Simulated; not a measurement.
# I6Si2, CAM-B3LYP: a self-consistent calculation at fixed positions

Program: an electronic-structure code (development build), plane waves with its own PAW datasets. The cell is strained, with displaced atoms. It was generated, and needn't be a real material.

## Input

Lengths are in Å, energies in eV and positions fractional. Keys for the starting density, mixing and convergence are left out.

```yaml
crystal:
  lattice:
    - [7.242884, 0.006999, 0.053488]
    - [-3.615381, 6.321617, -0.049859]
    - [-3.563981, 2.077208, 7.487782]
  atoms:
    - { symbol: I, position: [0.407383, 0.258085, 0.250144] }
    - { symbol: I, position: [0.771764, 0.917298, 0.258519] }
    - { symbol: I, position: [0.088284, 0.593156, 0.269517] }
    - { symbol: I, position: [0.581835, 0.776237, 0.748113] }
    - { symbol: I, position: [0.235488, 0.090636, 0.744067] }
    - { symbol: I, position: [0.902618, 0.405194, 0.732542] }
    - { symbol: Si, position: [0.053811, 0.946485, 0.175027] }
    - { symbol: Si, position: [0.939887, 0.036941, 0.838413] }
kpoints:
  mp_grid: { grid: [2, 2, 1], shift: [0, 0, 0] }
magnetization:
  spin_polarized: false
scf:
  occupations: { method: fermi_dirac }
hamiltonian:
  pseudopotentials: { kind: paw }
  xc: cam_b3lyp
basis:
  ecutwfc: 420
```

## Result

The hybrid ran on the mesh above. Its free energy and density were then corrected to a 3×3×3 mesh, by adding the change that a BLYP run showed between the two meshes.

- Free energy: -46498.1205 eV per cell, -5812.2651 eV per atom (its zero depends on the PAW datasets)
- Valence electrons: 110
- k-points at the start of the run: 4
- Spin: not polarised

Electrons near each atom are the smooth valence density's integral over a sphere (radii in Å: I 1.40, Si 1.40). The spheres may overlap, only waves up to 11 Å⁻¹ are summed, and the values aren't ionic charges.

| Atom | Electrons |
|---|---|
| I 1 | 15.11 |
| I 2 | 15.20 |
| I 3 | 15.12 |
| I 4 | 15.17 |
| I 5 | 15.16 |
| I 6 | 15.10 |
| Si 7 | 3.49 |
| Si 8 | 3.45 |

Long-wave Fourier components of the smooth valence density, as its integral over the cell times exp(-iG·r), in electrons:

| h k l | d, Å | Re | Im |
|---|---|---|---|
| 0 0 1 | 7.521 | -2.01 | -0.07 |
| 0 1 0 | 6.102 | 7.65 | -0.72 |
| 1 0 0 | 6.074 | 8.02 | -0.12 |
| 1 -1 -1 | 6.024 | 10.2 | 3.44 |
| 1 -1 0 | 5.526 | 6.31 | 1.11 |
| 0 1 1 | 5.500 | 7.52 | 2.46 |
| 1 0 -1 | 5.473 | 3.36 | 1.49 |
| 0 1 -1 | 4.225 | 0.31 | -2.65 |
| 1 0 1 | 4.219 | -3.81 | -1.67 |
| 1 -1 -2 | 4.163 | -0.78 | -0.90 |
| 0 0 2 | 3.761 | -72.2 | 0.56 |
| 1 -1 1 | 3.694 | -0.49 | -3.11 |
| 0 1 2 | 3.661 | -6.93 | 0.86 |
| 1 0 -2 | 3.651 | -3.28 | -0.48 |

This state isn't known to be the ground state.
